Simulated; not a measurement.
# Re4S8, a composed functional: a self-consistent calculation at fixed positions

Program: an electronic-structure code (development build), plane waves with its own PAW datasets. The cell is a known structure type with other elements put in, then strained and with its atoms displaced. It was generated, and needn't be a real material.

## Input

Lengths are in Å, energies in eV and positions fractional. Keys for the starting density, mixing and convergence are left out.

```yaml
crystal:
  lattice:
    - [5.734652, 0.014525, 0.051673]
    - [0.017043, 7.127943, 0.078598]
    - [0.049431, 0.064077, 5.649247]
  atoms:
    - { symbol: Re, position: [0.981715, 0.09795, 0.277181] }
    - { symbol: Re, position: [0.505875, 0.433074, 0.801861] }
    - { symbol: Re, position: [0.009871, 0.908217, 0.731109] }
    - { symbol: Re, position: [0.495997, 0.568486, 0.218723] }
    - { symbol: S, position: [0.205823, 0.382356, 0.15243] }
    - { symbol: S, position: [0.240174, 0.13361, 0.605872] }
    - { symbol: S, position: [0.807715, 0.143613, 0.886292] }
    - { symbol: S, position: [0.764854, 0.348258, 0.427782] }
    - { symbol: S, position: [0.789445, 0.640898, 0.885627] }
    - { symbol: S, position: [0.748355, 0.898363, 0.370315] }
    - { symbol: S, position: [0.305292, 0.892216, 0.120543] }
    - { symbol: S, position: [0.265381, 0.655786, 0.679975] }
kpoints:
  mp_grid: { grid: [3, 3, 3], shift: [0.0, 0.0, 0.5] }
magnetization:
  spin_polarized: false
scf:
  occupations: { method: gaussian, width: 0.0167 }
  lower_state_search: "off"
hamiltonian:
  pseudopotentials: { kind: paw }
  xc: { exchange: r2scan, correlation: pbe }
basis:
  ecutwfc: 500
```

## Result

- Free energy: -50760.4615 eV per cell, -4230.0385 eV per atom (its zero depends on the PAW datasets)
- Energy extrapolated to zero smearing: -50760.4615 eV per cell
- Valence electrons: 108
- k-points at the start of the run: 14
- Spin: not polarised

Electrons near each atom are the smooth valence density's integral over a sphere (radii in Å: Re 1.40, S 1.32). The spheres may overlap, only waves up to 11 Å⁻¹ are summed, and the values aren't ionic charges.

| Atom | Electrons |
|---|---|
| Re 1 | 14.08 |
| Re 2 | 13.68 |
| Re 3 | 13.91 |
| Re 4 | 13.60 |
| S 5 | 5.55 |
| S 6 | 5.58 |
| S 7 | 5.56 |
| S 8 | 5.45 |
| S 9 | 5.53 |
| S 10 | 5.74 |
| S 11 | 5.27 |
| S 12 | 5.55 |

Long-wave Fourier components of the smooth valence density, as its integral over the cell times exp(-iG·r), in electrons:

| h k l | d, Å | Re | Im |
|---|---|---|---|
| 0 1 0 | 7.127 | -0.29 | -1.30 |
| 1 0 0 | 5.734 | 2.69 | 0.80 |
| 0 0 1 | 5.647 | 2.94 | 0.45 |
| 1 1 0 | 4.478 | 39.3 | -2.71 |
| 0 1 1 | 4.475 | -13.6 | 1.53 |
| 1 -1 0 | 4.457 | 34.5 | 3.79 |
| 0 1 -1 | 4.379 | -3.76 | 3.19 |
| 1 0 1 | 4.060 | -6.33 | 1.05 |
| 1 0 -1 | 3.989 | -8.61 | -2.33 |
| 0 2 0 | 3.563 | 17.9 | -0.48 |
| 1 1 1 | 3.557 | -14.2 | 3.15 |
| 1 -1 -1 | 3.499 | -19.5 | -0.35 |
| 1 -1 1 | 3.498 | 22.7 | 0.56 |
| 1 1 -1 | 3.462 | 16.2 | -2.39 |

This state isn't known to be the ground state.
